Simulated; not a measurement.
# Bi4CaYPd2, a composed functional: a self-consistent calculation at fixed positions

Program: an electronic-structure code (development build), plane waves with its own PAW datasets. The cell is a crystal's, with a point defect. It was generated, and needn't be a real material.

## Input

Lengths are in Å, energies in eV and positions fractional. Keys for the starting density, mixing and convergence are left out.

```yaml
crystal:
  lattice:
    - [4.467102, 0.040107, -0.04708]
    - [0.040107, 4.410509, 0.030667]
    - [-0.101187, 0.065912, 9.497405]
  atoms:
    - { symbol: Bi, position: [0.245146, 0.282774, 0.790471] }
    - { symbol: Bi, position: [0.696974, 0.719839, 0.210956] }
    - { symbol: Ca, position: [0.727054, 0.736981, 0.768866] }
    - { symbol: "Y", position: [0.239849, 0.177429, 0.217873] }
    - { symbol: Bi, position: [0.698214, 0.195652, 0.492696] }
    - { symbol: Bi, position: [0.208081, 0.806494, 0.476499] }
    - { symbol: Pd, position: [0.739177, 0.260946, 0.993659] }
    - { symbol: Pd, position: [0.296475, 0.732663, 0.022446] }
kpoints:
  mp_grid: { grid: [3, 3, 1], shift: [0, 0, 0] }
magnetization:
  spin_polarized: false
scf:
  occupations: { method: fermi_dirac }
hamiltonian:
  pseudopotentials: { kind: paw }
  xc:
    exchange: pbe
    correlation: pbe
    exx: { coeff: 0.493, omega: 0.202 }
basis:
  ecutwfc: 420
```

## Result

The hybrid ran on the mesh above. Its free energy and density were then corrected to a 4×4×2 mesh, by adding the change that a PBE run showed between the two meshes.

- Free energy: -69247.4464 eV per cell, -8655.9308 eV per atom (its zero depends on the PAW datasets)
- Valence electrons: 117
- k-points at the start of the run: 5
- Spin: not polarised

Electrons near each atom are the smooth valence density's integral over a sphere (radii in Å: Bi 1.40, Ca 1.40, Y 1.40, Pd 1.40). The spheres may overlap, only waves up to 11 Å⁻¹ are summed, and the values aren't ionic charges.

| Atom | Electrons |
|---|---|
| Bi 1 | 12.95 |
| Bi 2 | 13.09 |
| Ca 3 | 8.47 |
| Y 4 | 8.94 |
| Bi 5 | 12.97 |
| Bi 6 | 13.02 |
| Pd 7 | 17.36 |
| Pd 8 | 17.49 |

Long-wave Fourier components of the smooth valence density, as its integral over the cell times exp(-iG·r), in electrons:

| h k l | d, Å | Re | Im |
|---|---|---|---|
| 0 0 1 | 9.495 | 16.6 | -5.05 |
| 0 0 2 | 4.747 | 17.1 | 0.22 |
| 1 0 0 | 4.466 | -9.75 | -0.47 |
| 0 1 0 | 4.410 | 3.20 | 0.48 |
| 1 0 -1 | 4.075 | -7.54 | -2.45 |
| 0 1 1 | 4.021 | 0.34 | -4.82 |
| 1 0 1 | 4.008 | -2.78 | 2.46 |
| 0 1 -1 | 3.978 | -19.9 | 3.64 |
| 1 0 -2 | 3.288 | -3.88 | -1.46 |
| 0 1 2 | 3.254 | 12.2 | -1.78 |
| 1 0 2 | 3.219 | -0.48 | 3.33 |
| 0 1 -2 | 3.208 | -2.84 | -2.29 |
| 1 1 0 | 3.167 | 13.4 | -4.61 |
| 0 0 3 | 3.165 | -9.16 | -9.12 |

This state isn't known to be the ground state.
